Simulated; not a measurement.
# Cl4Mn2, PBEsol: a self-consistent calculation at fixed positions

Program: an electronic-structure code (development build), plane waves with its own PAW datasets. The cell is a known structure type with other elements put in, at an estimated volume. It was generated, and needn't be a real material.

## Input

Lengths are in Å, energies in eV and positions fractional. Keys for the starting density, mixing and convergence are left out.

```yaml
crystal:
  lattice:
    - [6.03747, 0.0, 0.0]
    - [0.0, 6.03747, 0.0]
    - [0.0, 0.0, 4.112559]
  atoms:
    - { symbol: Cl, position: [0.3046, 0.3046, 0.0] }
    - { symbol: Cl, position: [0.1954, 0.8046, 0.5] }
    - { symbol: Cl, position: [0.6954, 0.6954, 0.0] }
    - { symbol: Cl, position: [0.8046, 0.1954, 0.5] }
    - { symbol: Mn, position: [0.0, 0.0, 0.0] }
    - { symbol: Mn, position: [0.5, 0.5, 0.5] }
kpoints:
  mp_grid: { grid: [3, 3, 5], shift: [0.0, 0.0, 0.5] }
magnetization:
  spin_polarized: false
scf:
  occupations: { method: fermi_dirac, width: 0.1057 }
  lower_state_search: "off"
hamiltonian:
  pseudopotentials: { kind: paw }
  xc: pbesol
basis:
  ecutwfc: 420
```

## Result

- Free energy: -11979.9453 eV per cell, -1996.6576 eV per atom (its zero depends on the PAW datasets)
- Energy extrapolated to zero smearing: -11979.6231 eV per cell
- Valence electrons: 58
- k-points at the start of the run: 9
- Spin: not polarised

Electrons near each atom are the smooth valence density's integral over a sphere (radii in Å: Cl 1.28, Mn 1.40). The spheres may overlap, only waves up to 11 Å⁻¹ are summed, and the values aren't ionic charges.

| Atom | Electrons |
|---|---|
| Cl 1 | 6.11 |
| Cl 2 | 6.11 |
| Cl 3 | 6.11 |
| Cl 4 | 6.11 |
| Mn 5 | 13.83 |
| Mn 6 | 13.83 |

Long-wave Fourier components of the smooth valence density, as its integral over the cell times exp(-iG·r), in electrons:

| h k l | d, Å | Re | Im |
|---|---|---|---|
| 1 1 0 | 4.269 | 26.4 | 0.00 |
| 1 -1 0 | 4.269 | 26.4 | 0.00 |
| 0 1 1 | 3.399 | 16.6 | 0.00 |
| 0 1 -1 | 3.399 | 16.6 | 0.00 |
| 1 0 1 | 3.399 | 16.6 | 0.00 |
| 1 0 -1 | 3.399 | 16.6 | 0.00 |
| 0 2 0 | 3.019 | 10.0 | 0.00 |
| 2 0 0 | 3.019 | 10.0 | 0.00 |
| 1 1 1 | 2.962 | -12.0 | 0.00 |
| 1 1 -1 | 2.962 | -12.0 | 0.00 |
| 1 -1 1 | 2.962 | 12.0 | 0.00 |
| 1 -1 -1 | 2.962 | 12.0 | 0.00 |
| 1 2 0 | 2.700 | 6.96 | 0.00 |
| 1 -2 0 | 2.700 | -6.96 | 0.00 |

This state isn't known to be the ground state.
